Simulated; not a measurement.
# ReCaBa2O6, r2SCAN: a self-consistent calculation at fixed positions

Program: an electronic-structure code (development build), plane waves with its own PAW datasets. The cell is a known structure type with other elements put in, at an estimated volume. It was generated, and needn't be a real material.

## Input

Lengths are in Å, energies in eV and positions fractional. Keys for the starting density, mixing and convergence are left out.

```yaml
crystal:
  lattice:
    - [0.0, 4.15069558, 4.15069558]
    - [4.15069558, 0.0, 4.15069558]
    - [4.15069558, 4.15069558, 0.0]
  atoms:
    - { symbol: Re, position: [0.0, 0.0, 0.0], spin: 2.0 }
    - { symbol: Ca, position: [0.5, 0.5, 0.5] }
    - { symbol: Ba, position: [0.25, 0.25, 0.25] }
    - { symbol: Ba, position: [0.75, 0.75, 0.75] }
    - { symbol: O, position: [0.774652761, 0.225347239, 0.225347239] }
    - { symbol: O, position: [0.225347239, 0.774652761, 0.774652761] }
    - { symbol: O, position: [0.225347239, 0.774652761, 0.225347239] }
    - { symbol: O, position: [0.774652761, 0.225347239, 0.774652761] }
    - { symbol: O, position: [0.225347239, 0.225347239, 0.774652761] }
    - { symbol: O, position: [0.774652761, 0.774652761, 0.225347239] }
kpoints:
  mp_grid: { grid: [4, 4, 4], shift: [0.0, 0.0, 0.0] }
magnetization:
  spin_polarized: true
scf:
  occupations: { method: fermi_dirac }
hamiltonian:
  pseudopotentials: { kind: paw }
  xc: r2scan
basis:
  ecutwfc: 500
```

## Result

- Free energy: -28054.9423 eV per cell, -2805.4942 eV per atom (its zero depends on the PAW datasets)
- Energy extrapolated to zero smearing: -28054.8883 eV per cell
- Valence electrons: 81
- k-points at the start of the run: 8
- Spin: collinear
- Total spin moment of the cell: about 0.9 μB

Electrons near each atom are the smooth valence density's integral over a sphere (radii in Å: Re 1.40, Ca 1.40, Ba 1.40, O 0.95). The spheres may overlap, only waves up to 11 Å⁻¹ are summed, and the values aren't ionic charges. The spin moments are the program's own, from other spheres that don't overlap.

| Atom | Electrons | Spin moment, μB |
|---|---|---|
| Re 1 | 15.22 | 0.37 |
| Ca 2 | 8.79 | 0.01 |
| Ba 3 | 7.35 | 0.01 |
| Ba 4 | 7.35 | 0.01 |
| O 5 | 5.80 | 0.01 |
| O 6 | 5.80 | 0.01 |
| O 7 | 5.80 | 0.01 |
| O 8 | 5.80 | 0.01 |
| O 9 | 5.80 | 0.01 |
| O 10 | 5.80 | 0.01 |

Long-wave Fourier components of the smooth valence density, as the integral over the cell of the density times exp(-iG·r), in electrons:

| h k l | d, Å | Re | Im |
|---|---|---|---|
| 0 1 0 | 4.793 | 8.70 | 0.00 |
| 1 0 0 | 4.793 | 8.70 | 0.00 |
| 1 1 1 | 4.793 | 8.70 | 0.00 |
| 0 0 1 | 4.793 | 8.70 | 0.00 |
| 0 1 1 | 4.151 | 17.7 | 0.00 |
| 1 0 1 | 4.151 | 17.7 | 0.00 |
| 1 1 0 | 4.151 | 17.7 | 0.00 |
| 1 2 1 | 2.935 | 11.8 | 0.00 |
| 1 -1 0 | 2.935 | 11.8 | 0.00 |
| 2 1 1 | 2.935 | 11.8 | 0.00 |
| 0 1 -1 | 2.935 | 11.8 | 0.00 |
| 1 0 -1 | 2.935 | 11.8 | 0.00 |
| 1 1 2 | 2.935 | 11.8 | 0.00 |
| 1 -1 1 | 2.503 | 0.56 | 0.00 |

This state isn't known to be the ground state.
